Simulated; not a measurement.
# Be6Cr3, PBE0: a self-consistent calculation at fixed positions

Program: an electronic-structure code (development build), plane waves with its own PAW datasets. The cell is a known structure type with other elements put in, then strained and with its atoms displaced. It was generated, and needn't be a real material.

## Input

Lengths are in Å, energies in eV and positions fractional. Keys for the starting density, mixing and convergence are left out.

```yaml
crystal:
  lattice:
    - [0.005479, 2.536118, 0.010096]
    - [2.188481, -1.244801, 4.681773]
    - [4.526418, -0.00877, -4.652818]
  atoms:
    - { symbol: Be, position: [0.024032, 0.996584, 0.688653] }
    - { symbol: Be, position: [0.06725, 0.014313, 0.313435] }
    - { symbol: Cr, position: [0.610382, 0.269786, 0.281051] }
    - { symbol: Cr, position: [0.325282, 0.700259, 0.681071] }
    - { symbol: Be, position: [0.311211, 0.604583, 0.369091] }
    - { symbol: Be, position: [0.665651, 0.383307, 0.616687] }
    - { symbol: Cr, position: [0.019792, 0.978057, 0.986333] }
    - { symbol: Be, position: [0.727253, 0.308289, 0.993891] }
    - { symbol: Be, position: [0.392754, 0.72435, 0.990145] }
kpoints:
  mp_grid: { grid: [5, 3, 2], shift: [0, 0, 0] }
magnetization:
  spin_polarized: false
scf:
  occupations: { method: fermi_dirac }
hamiltonian:
  pseudopotentials: { kind: paw }
  xc: pbe0
basis:
  ecutwfc: 420
```

## Result

The hybrid ran on the mesh above. Its free energy and density were then corrected to a 7×4×3 mesh, by adding the change that a PBE run showed between the two meshes.

- Free energy: -10672.0443 eV per cell, -1185.7827 eV per atom (its zero depends on the PAW datasets)
- Valence electrons: 54
- k-points at the start of the run: 16
- Spin: not polarised

Electrons near each atom are the smooth valence density's integral over a sphere (radii in Å: Be 1.31, Cr 1.40). The spheres may overlap, only waves up to 11 Å⁻¹ are summed, and the values aren't ionic charges.

| Atom | Electrons |
|---|---|
| Be 1 | 3.00 |
| Be 2 | 3.28 |
| Cr 3 | 14.90 |
| Cr 4 | 14.88 |
| Be 5 | 2.81 |
| Be 6 | 2.76 |
| Cr 7 | 15.21 |
| Be 8 | 2.62 |
| Be 9 | 3.63 |

Long-wave Fourier components of the smooth valence density, as its integral over the cell times exp(-iG·r), in electrons:

| h k l | d, Å | Re | Im |
|---|---|---|---|
| 0 0 1 | 6.071 | 4.57 | 0.23 |
| 0 1 0 | 4.839 | 6.65 | 1.07 |
| 0 1 -1 | 4.676 | 34.3 | 0.16 |
| 0 1 1 | 3.263 | -6.71 | -1.22 |
| 0 1 -2 | 3.115 | 1.55 | 0.87 |
| 0 0 2 | 3.035 | -5.22 | -1.88 |
| 0 2 -1 | 2.584 | 5.78 | 1.69 |
| 1 0 0 | 2.458 | -1.95 | -3.20 |
| 1 -1 0 | 2.448 | -2.28 | -3.29 |
| 0 2 0 | 2.419 | -6.32 | -0.43 |
| 1 0 -1 | 2.353 | -0.79 | -2.19 |
| 1 -1 1 | 2.345 | -0.86 | -3.09 |
| 0 2 -2 | 2.338 | 21.2 | 0.27 |
| 0 1 2 | 2.239 | 17.1 | 5.93 |

This state isn't known to be the ground state.
